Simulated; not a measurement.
# Cs2MoCl6, PBE: a self-consistent calculation at fixed positions

Program: an electronic-structure code (development build), plane waves with its own PAW datasets. The cell is strained, with displaced atoms. It was generated, and needn't be a real material. It carries a charge of +1 e.

## Input

Lengths are in Å, energies in eV and positions fractional. Keys for the starting density, mixing and convergence are left out.

```yaml
crystal:
  lattice:
    - [-0.03536, 5.182293, 5.174732]
    - [5.20409, -0.029817, 5.169188]
    - [5.210851, 5.183511, -0.036578]
  atoms:
    - { symbol: Cs, position: [0.245995, 0.239227, 0.238867] }
    - { symbol: Cs, position: [0.731173, 0.767027, 0.733276] }
    - { symbol: Mo, position: [0.984726, 0.034143, 0.998017] }
    - { symbol: Cl, position: [0.230009, 0.776495, 0.233041] }
    - { symbol: Cl, position: [0.223399, 0.787577, 0.75191] }
    - { symbol: Cl, position: [0.749939, 0.228818, 0.783663] }
    - { symbol: Cl, position: [0.765133, 0.236487, 0.229022] }
    - { symbol: Cl, position: [0.259752, 0.234055, 0.788195] }
    - { symbol: Cl, position: [0.778033, 0.792095, 0.212837] }
kpoints:
  mp_grid: { grid: [3, 3, 3], shift: [0.5, 0.5, 0.5] }
magnetization:
  spin_polarized: false
scf:
  occupations: { method: fermi_dirac }
  lower_state_search: "off"
hamiltonian:
  pseudopotentials: { kind: paw }
  xc: pbe
total_charge: 1
basis:
  ecutwfc: 420
```

## Result

- Free energy: -22790.9027 eV per cell, -2532.3225 eV per atom (its zero depends on the PAW datasets)
- Energy extrapolated to zero smearing: -22790.7771 eV per cell
- Valence electrons: 73
- k-points at the start of the run: 14
- Spin: not polarised

Electrons near each atom are the smooth valence density's integral over a sphere (radii in Å: Cs 1.40, Mo 1.40, Cl 1.28). The spheres may overlap, only waves up to 11 Å⁻¹ are summed, and the values aren't ionic charges.

| Atom | Electrons |
|---|---|
| Cs 1 | 6.67 |
| Cs 2 | 6.66 |
| Mo 3 | 12.39 |
| Cl 4 | 6.14 |
| Cl 5 | 6.13 |
| Cl 6 | 6.18 |
| Cl 7 | 6.21 |
| Cl 8 | 6.14 |
| Cl 9 | 6.19 |

Long-wave Fourier components of the smooth valence density, as the integral over the cell of the density times exp(-iG·r), in electrons:

| h k l | d, Å | Re | Im |
|---|---|---|---|
| 0 0 1 | 6.027 | 16.8 | 0.12 |
| 1 0 0 | 6.024 | 13.9 | 0.88 |
| 0 1 0 | 6.016 | 18.3 | -2.68 |
| 1 1 1 | 5.970 | 13.3 | -1.22 |
| 0 1 1 | 5.225 | 10.2 | -4.58 |
| 1 0 1 | 5.198 | 10.2 | -1.09 |
| 1 1 0 | 5.190 | 10.5 | 0.33 |
| 1 0 -1 | 3.697 | 9.04 | 2.86 |
| 1 -1 0 | 3.695 | 8.60 | 1.57 |
| 0 1 -1 | 3.684 | 9.34 | -3.77 |
| 1 1 2 | 3.675 | 8.21 | -0.92 |
| 1 2 1 | 3.667 | 8.71 | 0.90 |
| 2 1 1 | 3.662 | 8.78 | 4.49 |
| 1 -1 -1 | 3.157 | 6.80 | 2.28 |

This state isn't known to be the ground state.
